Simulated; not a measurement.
# S2La, r2SCAN: a self-consistent calculation at fixed positions

Program: an electronic-structure code (development build), plane waves with its own PAW datasets. The cell is a known structure type with other elements put in, then strained and with its atoms displaced. It was generated, and needn't be a real material.

## Input

Lengths are in Å, energies in eV and positions fractional. Keys for the starting density, mixing and convergence are left out.

```yaml
crystal:
  lattice:
    - [-0.071043, 3.267528, 3.354811]
    - [3.370082, -0.059723, 3.343491]
    - [3.272883, 3.159009, 0.037475]
  atoms:
    - { symbol: S, position: [0.239859, 0.193859, 0.28384] }
    - { symbol: S, position: [0.741613, 0.712321, 0.757515] }
    - { symbol: La, position: [0.018303, 0.964704, 0.967772] }
kpoints:
  mp_grid: { grid: [5, 5, 5], shift: [0.0, 0.5, 0.5] }
magnetization:
  spin_polarized: false
scf:
  occupations: { method: fermi_dirac, width: 0.1251 }
  lower_state_search: "off"
hamiltonian:
  pseudopotentials: { kind: paw }
  xc: r2scan
basis:
  ecutwfc: 500
```

## Result

- Free energy: -8081.1955 eV per cell, -2693.7318 eV per atom (its zero depends on the PAW datasets)
- Energy extrapolated to zero smearing: -8081.1189 eV per cell
- Valence electrons: 23
- k-points at the start of the run: 63
- Spin: not polarised

Electrons near each atom are the smooth valence density's integral over a sphere (radii in Å: S 1.32, La 1.40). The spheres may overlap, only waves up to 11 Å⁻¹ are summed, and the values aren't ionic charges.

| Atom | Electrons |
|---|---|
| S 1 | 5.38 |
| S 2 | 5.34 |
| La 3 | 8.28 |

Long-wave Fourier components of the smooth valence density, as its integral over the cell times exp(-iG·r), in electrons:

| h k l | d, Å | Re | Im |
|---|---|---|---|
| 1 0 0 | 3.895 | 5.76 | -0.68 |
| 0 1 0 | 3.876 | 6.00 | 1.39 |
| 1 1 1 | 3.783 | 5.42 | 1.73 |
| 0 0 1 | 3.726 | 4.72 | 1.20 |
| 0 1 1 | 3.354 | -1.90 | 0.96 |
| 1 1 0 | 3.330 | -1.17 | -1.69 |
| 1 0 1 | 3.240 | -1.52 | 0.85 |
| 1 -1 0 | 2.392 | 5.51 | -1.59 |
| 1 2 1 | 2.373 | 4.79 | 2.76 |
| 1 0 -1 | 2.353 | 5.18 | -0.16 |
| 2 1 1 | 2.340 | 5.21 | 1.29 |
| 0 1 -1 | 2.305 | 4.83 | 1.22 |
| 1 1 2 | 2.273 | 4.55 | 1.29 |
| 0 2 1 | 2.046 | 1.16 | 0.95 |

This state isn't known to be the ground state.
